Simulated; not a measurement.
# O4Na2Co2, PBE: a self-consistent calculation at fixed positions

Program: an electronic-structure code (development build), plane waves with its own PAW datasets. The cell is a known structure type with other elements put in, at an estimated volume. It was generated, and needn't be a real material.

## Input

Lengths are in Å, energies in eV and positions fractional. Keys for the starting density, mixing and convergence are left out.

```yaml
crystal:
  lattice:
    - [3.496634, 0.0, 0.0]
    - [0.0, 3.496634, 0.0]
    - [0.0, 0.0, 7.255677]
  atoms:
    - { symbol: O, position: [0.75, 0.25, 0.0] }
    - { symbol: O, position: [0.25, 0.75, 0.0] }
    - { symbol: Na, position: [0.25, 0.25, 0.6598] }
    - { symbol: Na, position: [0.75, 0.75, 0.3402] }
    - { symbol: Co, position: [0.25, 0.25, 0.0768] }
    - { symbol: Co, position: [0.75, 0.75, 0.9232] }
    - { symbol: O, position: [0.25, 0.25, 0.3188] }
    - { symbol: O, position: [0.75, 0.75, 0.6812] }
kpoints:
  mp_grid: { grid: [5, 5, 3], shift: [0.0, 0.0, 0.5] }
magnetization:
  spin_polarized: false
scf:
  occupations: { method: fermi_dirac, width: 0.0813 }
  lower_state_search: "off"
hamiltonian:
  pseudopotentials: { kind: paw }
  xc: pbe
basis:
  ecutwfc: 420
```

## Result

- Free energy: -15492.0457 eV per cell, -1936.5057 eV per atom (its zero depends on the PAW datasets)
- Energy extrapolated to zero smearing: -15491.9531 eV per cell
- Valence electrons: 76
- k-points at the start of the run: 12
- Spin: not polarised

Electrons near each atom are the smooth valence density's integral over a sphere (radii in Å: O 0.95, Na 1.40, Co 1.39). The spheres may overlap, only waves up to 11 Å⁻¹ are summed, and the values aren't ionic charges.

| Atom | Electrons |
|---|---|
| O 1 | 5.85 |
| O 2 | 5.85 |
| Na 3 | 8.36 |
| Na 4 | 8.36 |
| Co 5 | 18.58 |
| Co 6 | 18.58 |
| O 7 | 5.62 |
| O 8 | 5.62 |

Long-wave Fourier components of the smooth valence density, as its integral over the cell times exp(-iG·r), in electrons:

| h k l | d, Å | Re | Im |
|---|---|---|---|
| 0 0 1 | 7.256 | 25.7 | 0.00 |
| 0 0 2 | 3.628 | 12.6 | 0.00 |
| 0 1 1 | 3.150 | -8.89 | 0.00 |
| 0 1 -1 | 3.150 | 8.89 | 0.00 |
| 1 0 1 | 3.150 | -8.89 | 0.00 |
| 1 0 -1 | 3.150 | 8.89 | 0.00 |
| 0 1 2 | 2.518 | -23.9 | 0.00 |
| 0 1 -2 | 2.518 | 23.9 | 0.00 |
| 1 0 2 | 2.518 | -23.9 | 0.00 |
| 1 0 -2 | 2.518 | 23.9 | 0.00 |
| 1 1 0 | 2.473 | -34.5 | 0.00 |
| 1 -1 0 | 2.473 | 34.5 | 0.00 |
| 0 0 3 | 2.419 | 29.6 | 0.00 |
| 1 1 1 | 2.340 | -2.51 | 0.00 |

This state isn't known to be the ground state.
